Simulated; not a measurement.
# Cl12H4, a composed functional: a self-consistent calculation at fixed positions

Program: an electronic-structure code (development build), plane waves with its own PAW datasets. The cell is a slab in vacuum. It was generated, and needn't be a real material.

## Input

Lengths are in Å, energies in eV and positions fractional. Keys for the starting density, mixing and convergence are left out.

```yaml
crystal:
  lattice:
    - [8.227606, 0.0, 0.0]
    - [2.684744, 9.308708, 0.0]
    - [0.0, 0.0, 20.8189182]
  atoms:
    - { symbol: Cl, position: [0.641663, 0.938415, 0.58860836] }
    - { symbol: Cl, position: [0.326974, 0.541028, 0.47390282] }
    - { symbol: Cl, position: [0.322072, 0.038651, 0.46489028] }
    - { symbol: Cl, position: [0.660819, 0.434598, 0.5917175] }
    - { symbol: Cl, position: [0.980818, 0.878843, 0.46993092] }
    - { symbol: Cl, position: [0.982427, 0.59936, 0.58247788] }
    - { symbol: Cl, position: [0.980185, 0.103592, 0.58798451] }
    - { symbol: Cl, position: [0.998879, 0.37541, 0.46889595] }
    - { symbol: H, position: [0.802431, 0.051479, 0.41025199] }
    - { symbol: H, position: [0.195802, 0.434656, 0.52981161] }
    - { symbol: H, position: [0.201796, 0.933962, 0.4082825] }
    - { symbol: H, position: [0.785612, 0.537571, 0.52272213] }
    - { symbol: Cl, position: [0.685169, 0.218714, 0.4809771] }
    - { symbol: Cl, position: [0.326722, 0.273322, 0.58789587] }
    - { symbol: Cl, position: [0.327633, 0.752027, 0.58394592] }
    - { symbol: Cl, position: [0.652308, 0.704454, 0.46415753] }
kpoints:
  mp_grid: { grid: [3, 2, 1], shift: [0.0, 0.0, 0.0] }
magnetization:
  spin_polarized: false
scf:
  occupations: { method: cold, width: 0.0153 }
  lower_state_search: "off"
hamiltonian:
  pseudopotentials: { kind: paw }
  xc: { exchange: r2scan, correlation: pbe }
efield:
  axis: 3
  dipole_correction: true
basis:
  ecutwfc: 500
```

## Result

- Free energy: -13051.1693 eV per cell, -815.6981 eV per atom (its zero depends on the PAW datasets)
- Energy extrapolated to zero smearing: -13051.1692 eV per cell
- Valence electrons: 88
- k-points at the start of the run: 4
- Spin: not polarised

Electrons near each atom are the smooth valence density's integral over a sphere (radii in Å: Cl 1.28, H 0.66). The spheres may overlap, only waves up to 11 Å⁻¹ are summed, and the values aren't ionic charges.

| Atom | Electrons |
|---|---|
| Cl 1 | 5.84 |
| Cl 2 | 5.91 |
| Cl 3 | 5.93 |
| Cl 4 | 5.89 |
| Cl 5 | 5.91 |
| Cl 6 | 5.92 |
| Cl 7 | 5.83 |
| Cl 8 | 5.94 |
| H 9 | 0.33 |
| H 10 | 0.35 |
| H 11 | 0.36 |
| H 12 | 0.33 |
| Cl 13 | 5.88 |
| Cl 14 | 5.92 |
| Cl 15 | 5.83 |
| Cl 16 | 5.92 |

Long-wave Fourier components of the smooth valence density, as its integral over the cell times exp(-iG·r), in electrons:

| h k l | d, Å | Re | Im |
|---|---|---|---|
| 0 0 1 | 20.819 | -79.5 | 13.3 |
| 0 0 2 | 10.409 | 57.5 | -19.8 |
| 0 1 0 | 9.309 | -1.49 | -0.44 |
| 0 1 1 | 8.498 | 2.55 | -1.23 |
| 0 1 -1 | 8.498 | 0.57 | 1.87 |
| 1 0 0 | 7.905 | 1.07 | 1.07 |
| 1 0 1 | 7.391 | -1.84 | -1.80 |
| 1 0 -1 | 7.391 | -0.51 | 0.05 |
| 1 1 0 | 7.069 | 1.03 | -1.17 |
| 0 0 3 | 6.940 | -29.8 | 16.3 |
| 0 1 2 | 6.939 | -3.28 | 2.56 |
| 0 1 -2 | 6.939 | -0.19 | -2.69 |
| 1 1 1 | 6.694 | -1.83 | 1.04 |
| 1 1 -1 | 6.694 | -0.05 | 0.92 |

This state isn't known to be the ground state.
